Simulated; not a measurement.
# O6Cr2, PBE +U with spin-orbit coupling: a self-consistent calculation at fixed positions

Program: an electronic-structure code (development build), plane waves with its own PAW datasets. The cell is strained, with displaced atoms. It was generated, and needn't be a real material.

## Input

Lengths are in Å, energies in eV and positions fractional. Keys for the starting density, mixing and convergence are left out.

```yaml
crystal:
  lattice:
    - [2.51025105, 4.40836454, 0.04387091]
    - [2.48174685, -4.39241191, -0.0429358]
    - [-0.00112139, -0.05826001, -5.78284837]
  atoms:
    - { symbol: O, position: [0.14276538, 0.45344442, 0.75338504] }
    - { symbol: O, position: [0.45623136, 0.13267119, 0.26134811] }
    - { symbol: Cr, position: [0.89503292, 0.09117353, 0.74751584], spin: 3, spin_axis: [-0.00019, -0.01007, -0.99995] }
    - { symbol: Cr, position: [0.10545567, 0.89896298, 0.25135044], spin: 3, spin_axis: [-0.00019, -0.01007, -0.99995] }
    - { symbol: O, position: [0.90194175, 0.89157477, 0.99286992] }
    - { symbol: O, position: [0.89150261, 0.88566963, 0.49960035] }
    - { symbol: O, position: [0.66036269, 0.21940241, 0.76424035] }
    - { symbol: O, position: [0.20069229, 0.64369261, 0.24763614] }
kpoints:
  mp_grid: { grid: [4, 4, 3], shift: [0.5, 0.5, 0.5] }
magnetization:
  noncollinear: true
  spin_orbit: true
scf:
  occupations: { method: fermi_dirac }
hamiltonian:
  pseudopotentials: { kind: paw_fr }
  xc: pbe
  hubbard:
    projectors: all-electron-ortho-atomic
    sites: [{ species: Cr, l: d, u_eff: 4.51 }]
basis:
  ecutwfc: 420
```

## Result

- Free energy: -10145.1058 eV per cell, -1268.1382 eV per atom (its zero depends on the PAW datasets)
- Energy extrapolated to zero smearing: -10145.1027 eV per cell
- Valence electrons: 64
- k-points at the start of the run: 48
- Spin: spinor wavefunctions
- Total spin moment of the cell: about (0.0, 0.0, 0.0) μB

Electrons near each atom are the smooth valence density's integral over a sphere (radii in Å: O 0.95, Cr 1.40). The spheres may overlap, only waves up to 11 Å⁻¹ are summed, and the values aren't ionic charges. The spin moments are the program's own, under a smooth weight round each atom that overlaps its neighbours', so an atom can show some of a neighbour's spin and they needn't add up to the total.

| Atom | Electrons | Spin moment (x, y, z), μB |
|---|---|---|
| O 1 | 5.61 | 0.00, 0.00, 0.02 |
| O 2 | 5.69 | 0.00, 0.00, 0.00 |
| Cr 3 | 16.22 | 0.00, 0.00, -0.04 |
| Cr 4 | 16.40 | 0.00, 0.00, -0.02 |
| O 5 | 5.73 | 0.00, 0.00, 0.00 |
| O 6 | 5.70 | 0.00, 0.00, 0.00 |
| O 7 | 5.59 | 0.00, 0.00, 0.02 |
| O 8 | 5.63 | 0.00, 0.00, 0.01 |

Eigenvalues of the Hubbard occupation matrices (spin and orbital together):

- Cr 3 3d: 0.39 0.39 0.41 0.41 0.41 0.42 0.46 0.48 0.48 0.49
- Cr 4 3d: 0.40 0.40 0.41 0.41 0.41 0.41 0.46 0.47 0.48 0.48

Long-wave Fourier components of the smooth valence density, as its integral over the cell times exp(-iG·r), in electrons:

| h k l | d, Å | Re | Im |
|---|---|---|---|
| 0 0 1 | 5.782 | 0.01 | 0.26 |
| 1 -1 0 | 4.400 | 3.06 | -0.65 |
| 1 0 0 | 4.354 | 22.7 | 0.26 |
| 0 1 0 | 4.330 | 22.2 | 0.90 |
| 1 -1 -1 | 3.535 | 23.9 | -1.14 |
| 1 0 -1 | 3.495 | 18.7 | -3.77 |
| 0 1 1 | 3.482 | 17.1 | -3.67 |
| 1 -1 1 | 3.468 | -24.6 | 1.28 |
| 1 0 1 | 3.461 | -18.2 | 3.79 |
| 0 1 -1 | 3.450 | -17.8 | 3.15 |
| 0 0 2 | 2.891 | -26.2 | 1.73 |
| 2 -1 0 | 2.536 | 6.54 | 13.2 |
| 1 -2 0 | 2.522 | 6.46 | -14.1 |
| 1 1 0 | 2.496 | 16.3 | 17.9 |

This state isn't known to be the ground state.
